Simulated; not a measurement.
# In5RhLa, PBEsol with spin-orbit coupling: a self-consistent calculation at fixed positions

Program: an electronic-structure code (development build), plane waves with its own PAW datasets. The cell is a known structure type with other elements put in, at an estimated volume. It was generated, and needn't be a real material.

## Input

Lengths are in Å, energies in eV and positions fractional. Keys for the starting density, mixing and convergence are left out.

```yaml
crystal:
  lattice:
    - [4.64514114, 0.0, 0.0]
    - [0.0, 4.64514114, 0.0]
    - [0.0, 0.0, 7.5709563]
  atoms:
    - { symbol: In, position: [0.0, 0.5, 0.3051] }
    - { symbol: In, position: [0.5, 0.0, 0.3051] }
    - { symbol: In, position: [0.0, 0.5, 0.6949] }
    - { symbol: In, position: [0.5, 0.0, 0.6949] }
    - { symbol: Rh, position: [0.0, 0.0, 0.5], spin: 1, spin_axis: [0.0, 0.0, 1.0] }
    - { symbol: In, position: [0.5, 0.5, 0.0] }
    - { symbol: La, position: [0.0, 0.0, 0.0] }
kpoints:
  mp_grid: { grid: [4, 4, 3], shift: [0.0, 0.0, 0.0] }
magnetization:
  noncollinear: true
  spin_orbit: true
scf:
  occupations: { method: fermi_dirac }
hamiltonian:
  pseudopotentials: { kind: paw_fr }
  xc: pbesol
basis:
  ecutwfc: 420
```

## Result

- Free energy: -40146.8966 eV per cell, -5735.2709 eV per atom (its zero depends on the PAW datasets)
- Energy extrapolated to zero smearing: -40146.8434 eV per cell
- Valence electrons: 93
- k-points at the start of the run: 12
- Spin: spinor wavefunctions, with every site's spin moment under 0.01 μB

Electrons near each atom are the smooth valence density's integral over a sphere (radii in Å: In 1.40, Rh 1.40, La 1.40). The spheres may overlap, only waves up to 11 Å⁻¹ are summed, and the values aren't ionic charges.

| Atom | Electrons |
|---|---|
| In 1 | 11.54 |
| In 2 | 11.54 |
| In 3 | 11.54 |
| In 4 | 11.54 |
| Rh 5 | 16.32 |
| In 6 | 11.51 |
| La 7 | 8.32 |

Long-wave Fourier components of the smooth valence density, as its integral over the cell times exp(-iG·r), in electrons:

| h k l | d, Å | Re | Im |
|---|---|---|---|
| 0 0 1 | 7.571 | -10.7 | 0.00 |
| 0 1 0 | 4.645 | 10.8 | 0.00 |
| 1 0 0 | 4.645 | 10.8 | 0.00 |
| 0 1 1 | 3.959 | -16.4 | 0.00 |
| 0 1 -1 | 3.959 | -16.4 | 0.00 |
| 1 0 1 | 3.959 | -16.4 | 0.00 |
| 1 0 -1 | 3.959 | -16.4 | 0.00 |
| 0 0 2 | 3.785 | -0.43 | 0.00 |
| 1 1 0 | 3.285 | -8.35 | 0.00 |
| 1 -1 0 | 3.285 | -8.35 | 0.00 |
| 1 1 1 | 3.013 | 11.0 | 0.00 |
| 1 1 -1 | 3.013 | 11.0 | 0.00 |
| 1 -1 1 | 3.013 | 11.0 | 0.00 |
| 1 -1 -1 | 3.013 | 11.0 | 0.00 |

This state isn't known to be the ground state.
